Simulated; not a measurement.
# Li2AgInTiTlNi, r2SCAN +U: a self-consistent calculation at fixed positions

Program: an electronic-structure code (development build), plane waves with its own PAW datasets. The cell is a stack of two films. It was generated, and needn't be a real material.

## Input

Lengths are in Å, energies in eV and positions fractional. Keys for the starting density, mixing and convergence are left out.

```yaml
crystal:
  lattice:
    - [4.463517, 0.049976, 0.040825]
    - [2.275039, 3.953651, -0.00175]
    - [0.074618, -0.046775, 8.175702]
  atoms:
    - { symbol: Li, position: [0.631834, 0.237672, 0.463151] }
    - { symbol: Ag, position: [0.97493, 0.576609, 0.171589] }
    - { symbol: In, position: [0.285436, 0.909954, 0.338636] }
    - { symbol: Li, position: [0.663051, 0.250829, 0.108798] }
    - { symbol: Ti, position: [0.393798, 0.534929, 0.730141] }
    - { symbol: Tl, position: [0.751236, 0.890348, 0.837125] }
    - { symbol: Ni, position: [0.03777, 0.24824, 0.673045] }
kpoints:
  mp_grid: { grid: [5, 5, 3], shift: [0.0, 0.5, 0.5] }
magnetization:
  spin_polarized: false
scf:
  occupations: { method: fermi_dirac }
  lower_state_search: "off"
hamiltonian:
  pseudopotentials: { kind: paw }
  xc: r2scan
  hubbard:
    projectors: all-electron-ortho-atomic
    sites: [{ species: Ni, l: d, u_eff: 3.22 }]
basis:
  ecutwfc: 500
```

## Result

- Free energy: -33431.0484 eV per cell, -4775.8641 eV per atom (its zero depends on the PAW datasets)
- Energy extrapolated to zero smearing: -33430.9759 eV per cell
- Valence electrons: 81
- k-points at the start of the run: 38
- Spin: not polarised

Electrons near each atom are the smooth valence density's integral over a sphere (radii in Å: Li 1.40, Ag 1.40, In 1.40, Ti 1.40, Tl 1.40, Ni 1.38). The spheres may overlap, only waves up to 11 Å⁻¹ are summed, and the values aren't ionic charges.

| Atom | Electrons |
|---|---|
| Li 1 | 2.80 |
| Ag 2 | 18.05 |
| In 3 | 11.41 |
| Li 4 | 2.75 |
| Ti 5 | 10.80 |
| Tl 6 | 11.49 |
| Ni 7 | 17.54 |

Eigenvalues of the Hubbard occupation matrices (for one spin):

- Ni 7 3d: 0.86 0.88 0.90 0.91 0.95

Long-wave Fourier components of the smooth valence density, as its integral over the cell times exp(-iG·r), in electrons:

| h k l | d, Å | Re | Im |
|---|---|---|---|
| 0 0 1 | 8.174 | -1.66 | 8.15 |
| 0 0 2 | 4.087 | -31.6 | -12.1 |
| 0 1 0 | 3.928 | -6.69 | -0.26 |
| 1 1 0 | 3.918 | -8.86 | -5.60 |
| 1 0 0 | 3.843 | 18.1 | -3.40 |
| 0 1 -1 | 3.557 | -20.5 | 7.91 |
| 1 1 1 | 3.547 | -8.07 | 23.2 |
| 0 1 1 | 3.524 | 9.20 | 12.7 |
| 1 1 -1 | 3.519 | -11.7 | 7.40 |
| 1 0 1 | 3.507 | -0.39 | 8.47 |
| 1 0 -1 | 3.449 | 4.73 | 14.7 |
| 0 1 -2 | 2.849 | 21.6 | -22.9 |
| 1 1 2 | 2.843 | -0.66 | 12.4 |
| 1 0 2 | 2.830 | -9.81 | -13.8 |

This state isn't known to be the ground state.
